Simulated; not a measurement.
# Os2As4, a composed functional: a self-consistent calculation at fixed positions

Program: an electronic-structure code (development build), plane waves with its own PAW datasets. The cell is a known structure type with other elements put in, then strained and with its atoms displaced. It was generated, and needn't be a real material.

## Input

Lengths are in Å, energies in eV and positions fractional. Keys for the starting density, mixing and convergence are left out.

```yaml
crystal:
  lattice:
    - [5.238737, -0.008092, -0.000897]
    - [-0.009363, 6.039156, -0.021373]
    - [-0.000513, -0.010568, 2.987963]
  atoms:
    - { symbol: Os, position: [0.006337, 0.004425, 0.993322] }
    - { symbol: Os, position: [0.508805, 0.498014, 0.513504] }
    - { symbol: As, position: [0.152422, 0.379036, 0.001191] }
    - { symbol: As, position: [0.829765, 0.633292, 0.990696] }
    - { symbol: As, position: [0.659062, 0.126798, 0.508576] }
    - { symbol: As, position: [0.339957, 0.881932, 0.495665] }
kpoints:
  mp_grid: { grid: [4, 3, 6], shift: [0.0, 0.0, 0.5] }
magnetization:
  spin_polarized: false
scf:
  occupations: { method: fermi_dirac, width: 0.0569 }
  lower_state_search: "off"
hamiltonian:
  pseudopotentials: { kind: paw }
  xc:
    exchange: { pbe: { weight: 1.0, kappa: 0.53, mu: 0.1432 } }
    correlation: pbesol
basis:
  ecutwfc: 420
```

## Result

- Free energy: -41837.3379 eV per cell, -6972.8897 eV per atom (its zero depends on the PAW datasets)
- Energy extrapolated to zero smearing: -41837.3379 eV per cell
- Valence electrons: 92
- k-points at the start of the run: 36
- Spin: not polarised

Electrons near each atom are the smooth valence density's integral over a sphere (radii in Å: Os 1.40, As 1.40). The spheres may overlap, only waves up to 11 Å⁻¹ are summed, and the values aren't ionic charges.

| Atom | Electrons |
|---|---|
| Os 1 | 15.33 |
| Os 2 | 15.31 |
| As 3 | 14.57 |
| As 4 | 14.70 |
| As 5 | 14.66 |
| As 6 | 14.66 |

Long-wave Fourier components of the smooth valence density, as the integral over the cell of the density times exp(-iG·r), in electrons:

| h k l | d, Å | Re | Im |
|---|---|---|---|
| 0 1 0 | 6.039 | 0.55 | -0.36 |
| 1 0 0 | 5.239 | -0.25 | 0.92 |
| 1 -1 0 | 3.963 | 5.74 | -1.11 |
| 1 1 0 | 3.951 | 4.71 | -1.78 |
| 0 2 0 | 3.019 | 18.3 | -0.28 |
| 0 0 1 | 2.988 | 0.03 | 1.96 |
| 0 1 -1 | 2.686 | -10.3 | 1.22 |
| 0 1 1 | 2.671 | -10.1 | 0.22 |
| 1 -2 0 | 2.620 | -31.0 | -2.23 |
| 2 0 0 | 2.619 | -0.24 | -2.44 |
| 1 2 0 | 2.613 | 30.0 | -1.59 |
| 1 0 -1 | 2.596 | 36.0 | 0.06 |
| 1 0 1 | 2.595 | 33.7 | -0.44 |
| 2 -1 0 | 2.406 | 21.7 | 3.12 |

This state isn't known to be the ground state.
